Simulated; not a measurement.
# PdSr2Si4Al6, PBE: a self-consistent calculation at fixed positions

Program: an electronic-structure code (development build), plane waves with its own PAW datasets. The cell is a known structure type with other elements put in, then strained and with its atoms displaced. It was generated, and needn't be a real material.

## Input

Lengths are in Å, energies in eV and positions fractional. Keys for the starting density, mixing and convergence are left out.

```yaml
crystal:
  lattice:
    - [4.085233, -0.018168, -0.009755]
    - [-2.058351, 3.517566, -0.005639]
    - [-2.086888, 1.129995, 16.051693]
  atoms:
    - { symbol: Pd, position: [0.043112, 0.025187, 0.997497] }
    - { symbol: Sr, position: [0.44449, 0.481245, 0.313806] }
    - { symbol: Sr, position: [0.603788, 0.426398, 0.705831] }
    - { symbol: Si, position: [0.11997, 0.887888, 0.394799] }
    - { symbol: Si, position: [0.849717, 0.151784, 0.597145] }
    - { symbol: Si, position: [0.83208, 0.361406, 0.211488] }
    - { symbol: Si, position: [0.21754, 0.711304, 0.82364] }
    - { symbol: Al, position: [0.680014, 0.351381, 0.046396] }
    - { symbol: Al, position: [0.304792, 0.724324, 0.966249] }
    - { symbol: Al, position: [0.078854, 0.946492, 0.166438] }
    - { symbol: Al, position: [0.886457, 0.08058, 0.843047] }
    - { symbol: Al, position: [0.750018, 0.197264, 0.453786] }
    - { symbol: Al, position: [0.194083, 0.926338, 0.552749] }
kpoints:
  mp_grid: { grid: [5, 5, 2], shift: [0.5, 0.5, 0.5] }
magnetization:
  spin_polarized: false
scf:
  occupations: { method: fermi_dirac, width: 0.0764 }
  lower_state_search: "off"
hamiltonian:
  pseudopotentials: { kind: paw }
  xc: pbe
basis:
  ecutwfc: 420
```

## Result

- Free energy: -19826.7614 eV per cell, -1525.1355 eV per atom (its zero depends on the PAW datasets)
- Energy extrapolated to zero smearing: -19826.7303 eV per cell
- Valence electrons: 72
- k-points at the start of the run: 25
- Spin: not polarised

Electrons near each atom are the smooth valence density's integral over a sphere (radii in Å: Pd 1.40, Sr 1.40, Si 1.40, Al 1.40). The spheres may overlap, only waves up to 11 Å⁻¹ are summed, and the values aren't ionic charges.

| Atom | Electrons |
|---|---|
| Pd 1 | 17.93 |
| Sr 2 | 8.56 |
| Sr 3 | 8.31 |
| Si 4 | 3.76 |
| Si 5 | 3.76 |
| Si 6 | 3.67 |
| Si 7 | 3.80 |
| Al 8 | 2.48 |
| Al 9 | 2.92 |
| Al 10 | 2.32 |
| Al 11 | 2.51 |
| Al 12 | 2.47 |
| Al 13 | 2.40 |

Long-wave Fourier components of the smooth valence density, as its integral over the cell times exp(-iG·r), in electrons:

| h k l | d, Å | Re | Im |
|---|---|---|---|
| 0 0 1 | 16.050 | 10.8 | 0.02 |
| 0 0 2 | 8.025 | 6.21 | 3.11 |
| 0 0 3 | 5.350 | 22.4 | 0.25 |
| 0 0 4 | 4.013 | 14.3 | -0.50 |
| 1 -1 -1 | 3.535 | 7.10 | 2.60 |
| 1 -1 0 | 3.506 | 15.8 | -6.24 |
| 1 0 0 | 3.506 | 7.37 | -1.85 |
| 0 1 0 | 3.501 | 5.14 | -5.49 |
| 1 0 -1 | 3.483 | 17.6 | -4.46 |
| 0 1 1 | 3.469 | 13.6 | 1.30 |
| 1 -1 -2 | 3.401 | 10.1 | -0.91 |
| 0 1 -1 | 3.374 | 12.6 | -1.08 |
| 1 0 1 | 3.369 | 10.5 | -4.03 |
| 1 -1 1 | 3.325 | 11.8 | -3.07 |

This state isn't known to be the ground state.
